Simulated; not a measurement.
# Cs2NiKF6, PBE +U: a self-consistent calculation at fixed positions

Program: an electronic-structure code (development build), plane waves with its own PAW datasets. The cell is a known structure type with other elements put in, at an estimated volume. It was generated, and needn't be a real material.

## Input

Lengths are in Å, energies in eV and positions fractional. Keys for the starting density, mixing and convergence are left out.

```yaml
crystal:
  lattice:
    - [0.0, 4.564336, 4.564336]
    - [4.564336, 0.0, 4.564336]
    - [4.564336, 4.564336, 0.0]
  atoms:
    - { symbol: Cs, position: [0.25, 0.25, 0.25] }
    - { symbol: Cs, position: [0.75, 0.75, 0.75] }
    - { symbol: Ni, position: [0.0, 0.0, 0.0] }
    - { symbol: K, position: [0.5, 0.5, 0.5] }
    - { symbol: F, position: [0.784, 0.216, 0.216] }
    - { symbol: F, position: [0.216, 0.784, 0.216] }
    - { symbol: F, position: [0.216, 0.784, 0.784] }
    - { symbol: F, position: [0.784, 0.216, 0.784] }
    - { symbol: F, position: [0.216, 0.216, 0.784] }
    - { symbol: F, position: [0.784, 0.784, 0.216] }
kpoints:
  mp_grid: { grid: [4, 4, 4], shift: [0.0, 0.0, 0.0] }
magnetization:
  spin_polarized: true
scf:
  occupations: { method: fermi_dirac }
hamiltonian:
  pseudopotentials: { kind: paw }
  xc: pbe
  hubbard:
    projectors: atomic
    sites: [{ species: Ni, l: d, u: 1.88, j: 0.88 }]
    double_counting: amf
basis:
  ecutwfc: 420
```

## Result

- Free energy: -23576.7546 eV per cell, -2357.6755 eV per atom (its zero depends on the PAW datasets)
- Energy extrapolated to zero smearing: -23576.6888 eV per cell
- Valence electrons: 87
- k-points at the start of the run: 36 (the crystal's symmetry wasn't imposed)
- Spin: collinear
- Total spin moment of the cell: about 1.0 μB

Electrons near each atom are the smooth valence density's integral over a sphere (radii in Å: Cs 1.40, Ni 1.38, K 1.40, F 0.96). The spheres may overlap, only waves up to 11 Å⁻¹ are summed, and the values aren't ionic charges. The spin moments are the program's own, from other spheres that don't overlap.

| Atom | Electrons | Spin moment, μB |
|---|---|---|
| Cs 1 | 6.70 | 0.00 |
| Cs 2 | 6.70 | 0.00 |
| Ni 3 | 17.77 | 0.94 |
| K 4 | 7.86 | 0.00 |
| F 5 | 6.66 | 0.01 |
| F 6 | 6.66 | 0.00 |
| F 7 | 6.66 | 0.01 |
| F 8 | 6.66 | 0.00 |
| F 9 | 6.66 | 0.00 |
| F 10 | 6.66 | 0.00 |

Eigenvalues of the Hubbard occupation matrices (spin up; spin down):

- Ni 3 3d: 0.73 0.84 1.00 1.00 1.00; 0.34 0.35 1.00 1.00 1.00

Long-wave Fourier components of the smooth valence density, as its integral over the cell times exp(-iG·r), in electrons:

| h k l | d, Å | Re | Im |
|---|---|---|---|
| 0 0 1 | 5.270 | 17.2 | 0.00 |
| 0 1 0 | 5.270 | 17.2 | 0.00 |
| 1 0 0 | 5.270 | 17.2 | 0.00 |
| 1 1 1 | 5.270 | 17.2 | 0.00 |
| 0 1 1 | 4.564 | 25.2 | 0.00 |
| 1 0 1 | 4.564 | 25.3 | 0.00 |
| 1 1 0 | 4.564 | 25.3 | 0.00 |
| 0 1 -1 | 3.228 | 16.6 | 0.00 |
| 1 0 -1 | 3.228 | 16.6 | 0.00 |
| 1 1 2 | 3.228 | 16.6 | 0.00 |
| 1 2 1 | 3.228 | 16.6 | 0.00 |
| 1 -1 0 | 3.228 | 16.6 | 0.00 |
| 2 1 1 | 3.228 | 16.6 | 0.00 |
| 0 1 2 | 2.752 | 6.23 | 0.00 |

A later search on this cell and these settings reached a state 1.8 meV per atom lower, so the state above isn't the ground state.
